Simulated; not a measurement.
# O4Cu2Li2, r2SCAN +U: a self-consistent calculation at fixed positions

Program: an electronic-structure code (development build), plane waves with its own PAW datasets. The cell is a known structure type with other elements put in, at an estimated volume. It was generated, and needn't be a real material.

## Input

Lengths are in Å, energies in eV and positions fractional. Keys for the starting density, mixing and convergence are left out.

```yaml
crystal:
  lattice:
    - [1.43609956, 2.48739143, 0.0]
    - [-2.87219913, 4.97478287, 0.0]
    - [0.0, -1.65826096, 4.77951625]
  atoms:
    - { symbol: O, position: [0.2268, 0.1134, 0.6804] }
    - { symbol: O, position: [0.2268, 0.6134, 0.6804] }
    - { symbol: O, position: [0.7732, 0.3866, 0.3196] }
    - { symbol: O, position: [0.7732, 0.8866, 0.3196] }
    - { symbol: Cu, position: [0.0, 0.0, 0.0] }
    - { symbol: Cu, position: [0.0, 0.5, 0.0] }
    - { symbol: Li, position: [0.5, 0.25, 0.5] }
    - { symbol: Li, position: [0.5, 0.75, 0.5] }
kpoints:
  mp_grid: { grid: [7, 4, 4], shift: [0.0, 0.0, 0.5] }
magnetization:
  spin_polarized: true
scf:
  occupations: { method: cold, width: 0.0754 }
hamiltonian:
  pseudopotentials: { kind: paw }
  xc: r2scan
  hubbard:
    projectors: all-electron-ortho-atomic
    sites: [{ species: Cu, l: d, u_eff: 5.25 }]
basis:
  ecutwfc: 500
```

## Result

- Free energy: -15939.6133 eV per cell, -1992.4517 eV per atom (its zero depends on the PAW datasets)
- Energy extrapolated to zero smearing: -15939.6135 eV per cell
- Valence electrons: 68
- k-points at the start of the run: 56
- Spin: collinear
- Total spin moment of the cell: about 4.0 μB

Electrons near each atom are the smooth valence density's integral over a sphere (radii in Å: O 0.95, Cu 1.40, Li 1.40). The spheres may overlap, only waves up to 11 Å⁻¹ are summed, and the values aren't ionic charges. The spin moments are the program's own, from other spheres that don't overlap.

| Atom | Electrons | Spin moment, μB |
|---|---|---|
| O 1 | 5.53 | 0.72 |
| O 2 | 5.53 | 0.72 |
| O 3 | 5.53 | 0.72 |
| O 4 | 5.53 | 0.72 |
| Cu 5 | 18.26 | 0.48 |
| Cu 6 | 18.26 | 0.48 |
| Li 7 | 5.15 | 0.01 |
| Li 8 | 5.15 | 0.01 |

Long-wave Fourier components of the smooth valence density, as its integral over the cell times exp(-iG·r), in electrons:

| h k l | d, Å | Re | Im |
|---|---|---|---|
| 0 0 1 | 4.779 | 19.7 | 0.00 |
| 0 2 0 | 2.451 | 25.0 | 0.00 |
| 1 0 0 | 2.451 | 25.0 | 0.00 |
| 1 2 -1 | 2.451 | 25.0 | 0.00 |
| 0 0 2 | 2.390 | 19.7 | 0.00 |
| 0 2 -1 | 2.350 | 15.1 | 0.00 |
| 1 0 -1 | 2.350 | 15.1 | 0.00 |
| 1 2 0 | 2.350 | 15.1 | 0.00 |
| 0 2 1 | 2.044 | 36.5 | 0.00 |
| 1 0 1 | 2.044 | 36.5 | 0.00 |
| 1 2 -2 | 2.044 | 36.6 | 0.00 |
| 0 2 -2 | 1.879 | 26.1 | 0.00 |
| 1 0 -2 | 1.879 | 26.1 | 0.00 |
| 1 2 1 | 1.879 | 26.1 | 0.00 |

This state isn't known to be the ground state.
